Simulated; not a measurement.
# PdMg, r2SCAN: a self-consistent calculation at fixed positions

Program: an electronic-structure code (development build), plane waves with its own PAW datasets. The cell is a known structure type with other elements put in, then strained and with its atoms displaced. It was generated, and needn't be a real material.

## Input

Lengths are in Å, energies in eV and positions fractional. Keys for the starting density, mixing and convergence are left out.

```yaml
crystal:
  lattice:
    - [3.205819, 0.008402, 0.044344]
    - [0.008402, 3.093995, 0.010708]
    - [0.044344, 0.010708, 3.23987]
  atoms:
    - { symbol: Pd, position: [0.052693, 0.976026, 0.969396] }
    - { symbol: Mg, position: [0.489154, 0.479829, 0.470499] }
kpoints:
  mp_grid: { grid: [6, 6, 6], shift: [0.0, 0.0, 0.0] }
magnetization:
  spin_polarized: false
scf:
  occupations: { method: methfessel_paxton, width: 0.2304 }
  lower_state_search: "off"
hamiltonian:
  pseudopotentials: { kind: paw }
  xc: r2scan
basis:
  ecutwfc: 500
```

## Result

- Free energy: -8913.4646 eV per cell, -4456.7323 eV per atom (its zero depends on the PAW datasets)
- Energy extrapolated to zero smearing: -8913.4628 eV per cell
- Valence electrons: 28
- k-points at the start of the run: 112
- Spin: not polarised

Electrons near each atom are the smooth valence density's integral over a sphere (radii in Å: Pd 1.40, Mg 1.40). The spheres may overlap, only waves up to 11 Å⁻¹ are summed, and the values aren't ionic charges.

| Atom | Electrons |
|---|---|
| Pd 1 | 17.34 |
| Mg 2 | 9.20 |

Long-wave Fourier components of the smooth valence density, as its integral over the cell times exp(-iG·r), in electrons:

| h k l | d, Å | Re | Im |
|---|---|---|---|
| 0 0 1 | 3.239 | 4.92 | 1.01 |
| 1 0 0 | 3.205 | 4.31 | -4.53 |
| 0 1 0 | 3.094 | 4.69 | 0.89 |
| 1 0 1 | 2.310 | 14.9 | 0.32 |
| 1 0 -1 | 2.247 | 13.6 | -5.05 |
| 0 1 1 | 2.245 | 14.0 | 4.80 |
| 1 1 0 | 2.232 | 14.5 | -0.37 |
| 0 1 -1 | 2.230 | 14.7 | -0.72 |
| 1 -1 0 | 2.220 | 13.7 | -4.33 |
| 1 1 1 | 1.859 | 1.48 | -1.96 |
| 1 -1 1 | 1.843 | 0.80 | -2.54 |
| 1 -1 -1 | 1.819 | -0.30 | -2.65 |
| 1 1 -1 | 1.817 | 0.48 | -2.35 |
| 0 0 2 | 1.619 | 9.27 | 3.68 |

This state isn't known to be the ground state.
